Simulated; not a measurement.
# F2S2Er2, r2SCAN with spin-orbit coupling: a self-consistent calculation at fixed positions

Program: an electronic-structure code (development build), plane waves with its own PAW datasets. The cell matches entry 1532174 of the Crystallography Open Database, at 0.992 times its volume per atom.

## Input

Lengths are in Å, energies in eV and positions fractional. Keys for the starting density, mixing and convergence are left out.

```yaml
crystal:
  lattice:
    - [3.736157, 0.0, 0.0]
    - [0.0, 3.736157, 0.0]
    - [0.0, 0.0, 6.795316]
  atoms:
    - { symbol: F, position: [0.75, 0.25, 0.0] }
    - { symbol: F, position: [0.25, 0.75, 0.0] }
    - { symbol: S, position: [0.25, 0.25, 0.6449] }
    - { symbol: S, position: [0.75, 0.75, 0.3551] }
    - { symbol: Er, position: [0.25, 0.25, 0.22864], spin: 3, spin_axis: [1.0, 0.0, 0.0] }
    - { symbol: Er, position: [0.75, 0.75, 0.77136], spin: 3, spin_axis: [1.0, 0.0, 0.0] }
kpoints:
  mp_grid: { grid: [5, 5, 3], shift: [0.5, 0.5, 0.0] }
magnetization:
  noncollinear: true
  spin_orbit: true
scf:
  occupations: { method: fermi_dirac, width: 0.1343 }
hamiltonian:
  pseudopotentials: { kind: paw_fr }
  xc: r2scan
basis:
  ecutwfc: 500
```

## Result

- Free energy: -27598.9414 eV per cell, -4599.8236 eV per atom (its zero depends on the PAW datasets)
- Energy extrapolated to zero smearing: -27598.9256 eV per cell
- Valence electrons: 70
- k-points at the start of the run: 18
- Spin: spinor wavefunctions
- Total spin moment of the cell: about (5.9, 0.0, 0.0) μB

Electrons near each atom are the smooth valence density's integral over a sphere (radii in Å: F 0.96, S 1.32, Er 1.40). The spheres may overlap, only waves up to 11 Å⁻¹ are summed, and the values aren't ionic charges. The spin moments are the program's own, under a smooth weight round each atom that overlaps its neighbours', so an atom can show some of a neighbour's spin and they needn't add up to the total.

| Atom | Electrons | Spin moment (x, y, z), μB |
|---|---|---|
| F 1 | 6.77 | 0.04, 0.00, 0.00 |
| F 2 | 6.77 | 0.04, 0.00, 0.00 |
| S 3 | 5.51 | 0.01, 0.00, 0.00 |
| S 4 | 5.51 | 0.01, 0.00, 0.00 |
| Er 5 | 19.74 | 2.82, 0.00, 0.00 |
| Er 6 | 19.74 | 2.82, 0.00, 0.00 |

Long-wave Fourier components of the smooth valence density, as its integral over the cell times exp(-iG·r), in electrons:

| h k l | d, Å | Re | Im |
|---|---|---|---|
| 0 0 1 | 6.795 | 12.2 | 0.00 |
| 0 0 2 | 3.398 | -19.9 | 0.00 |
| 0 1 1 | 3.274 | -25.0 | 0.00 |
| 0 1 -1 | 3.274 | 25.0 | 0.00 |
| 1 0 1 | 3.274 | -25.0 | 0.00 |
| 1 0 -1 | 3.274 | 25.0 | 0.00 |
| 1 1 0 | 2.642 | -20.2 | 0.00 |
| 1 -1 0 | 2.642 | 20.2 | 0.00 |
| 0 1 2 | 2.514 | -10.2 | 0.00 |
| 0 1 -2 | 2.514 | 10.2 | 0.00 |
| 1 0 2 | 2.514 | -10.2 | 0.00 |
| 1 0 -2 | 2.514 | 10.2 | 0.00 |
| 1 1 1 | 2.462 | 8.55 | 0.00 |
| 1 1 -1 | 2.462 | 8.55 | 0.00 |

A later search on this cell and these settings reached a state 109 meV per atom lower, so the state above isn't the ground state. An open f shell has many self-consistent states, and a run often ends in a higher one.
